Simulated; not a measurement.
# Cr2O4H2, PBE +U with spin-orbit coupling: a self-consistent calculation at fixed positions

Program: an electronic-structure code (development build), plane waves with its own PAW datasets. The cell matches entry 9012128 of the Crystallography Open Database, at 1.017 times its volume per atom.

## Input

Lengths are in Å, energies in eV and positions fractional. Keys for the starting density, mixing and convergence are left out.

```yaml
crystal:
  lattice:
    - [4.90008892, 0.0, 0.0]
    - [0.0, 4.35608151, 0.0]
    - [0.0, 0.0, 2.97947126]
  atoms:
    - { symbol: Cr, position: [0.0, 0.2384, 0.0], spin: 3, spin_axis: [1.0, 0.0, 0.0] }
    - { symbol: Cr, position: [0.5, 0.7616, 0.5], spin: 3, spin_axis: [-0.5, 0.86602, 0.0] }
    - { symbol: O, position: [0.3205, 0.4816, 0.0] }
    - { symbol: O, position: [0.8205, 0.5184, 0.5] }
    - { symbol: O, position: [0.6207, 0.9925, 0.0] }
    - { symbol: O, position: [0.1207, 0.0075, 0.5] }
    - { symbol: H, position: [0.5093, 0.2044, 0.0] }
    - { symbol: H, position: [0.0093, 0.7956, 0.5] }
kpoints:
  mp_grid: { grid: [4, 4, 6], shift: [0.5, 0.0, 0.0] }
magnetization:
  noncollinear: true
  spin_orbit: true
scf:
  occupations: { method: fermi_dirac }
hamiltonian:
  pseudopotentials: { kind: paw_fr }
  xc: pbe
  hubbard:
    projectors: all-electron-ortho-atomic
    sites: [{ species: Cr, l: d, u_eff: 6.97 }]
basis:
  ecutwfc: 420
```

## Result

- Free energy: -9051.8935 eV per cell, -1131.4867 eV per atom (its zero depends on the PAW datasets)
- Energy extrapolated to zero smearing: -9051.8935 eV per cell
- Valence electrons: 54
- k-points at the start of the run: 48
- Spin: spinor wavefunctions
- Total spin moment of the cell: about (6.0, 0.7, 0.0) μB

Electrons near each atom are the smooth valence density's integral over a sphere (radii in Å: Cr 1.40, O 0.95, H 0.66). The spheres may overlap, only waves up to 11 Å⁻¹ are summed, and the values aren't ionic charges. The spin moments are the program's own, under a smooth weight round each atom that overlaps its neighbours', so an atom can show some of a neighbour's spin and they needn't add up to the total.

| Atom | Electrons | Spin moment (x, y, z), μB |
|---|---|---|
| Cr 1 | 14.04 | 2.71, 0.26, 0.00 |
| Cr 2 | 14.04 | 2.70, 0.35, 0.00 |
| O 3 | 5.76 | 0.26, 0.03, 0.00 |
| O 4 | 5.76 | 0.26, 0.03, 0.00 |
| O 5 | 5.95 | 0.40, 0.05, 0.00 |
| O 6 | 5.95 | 0.40, 0.04, 0.00 |
| H 7 | 0.87 | 0.08, 0.01, 0.00 |
| H 8 | 0.87 | 0.08, 0.01, 0.00 |

Eigenvalues of the Hubbard occupation matrices (spin and orbital together):

- Cr 1 3d: 0.05 0.06 0.06 0.20 0.20 0.32 0.33 0.99 0.99 0.99
- Cr 2 3d: 0.05 0.06 0.06 0.20 0.20 0.32 0.33 0.99 0.99 0.99

Long-wave Fourier components of the smooth valence density, as the integral over the cell of the density times exp(-iG·r), in electrons:

| h k l | d, Å | Re | Im |
|---|---|---|---|
| 0 1 0 | 4.356 | 1.89 | 0.00 |
| 1 1 0 | 3.256 | -1.23 | -18.1 |
| 1 -1 0 | 3.256 | 1.23 | 18.1 |
| 1 0 1 | 2.546 | 6.37 | -1.69 |
| 1 0 -1 | 2.546 | 6.37 | -1.69 |
| 0 1 1 | 2.459 | 0.00 | -17.3 |
| 0 1 -1 | 2.459 | 0.00 | -17.3 |
| 2 0 0 | 2.450 | 12.3 | -1.83 |
| 1 1 1 | 2.198 | -1.26 | 10.9 |
| 1 1 -1 | 2.198 | -1.26 | 10.9 |
| 1 -1 1 | 2.198 | -1.26 | 10.9 |
| 1 -1 -1 | 2.198 | -1.26 | 10.9 |
| 0 2 0 | 2.178 | -1.42 | 0.00 |
| 2 1 0 | 2.135 | 5.81 | -11.8 |

This state isn't known to be the ground state.
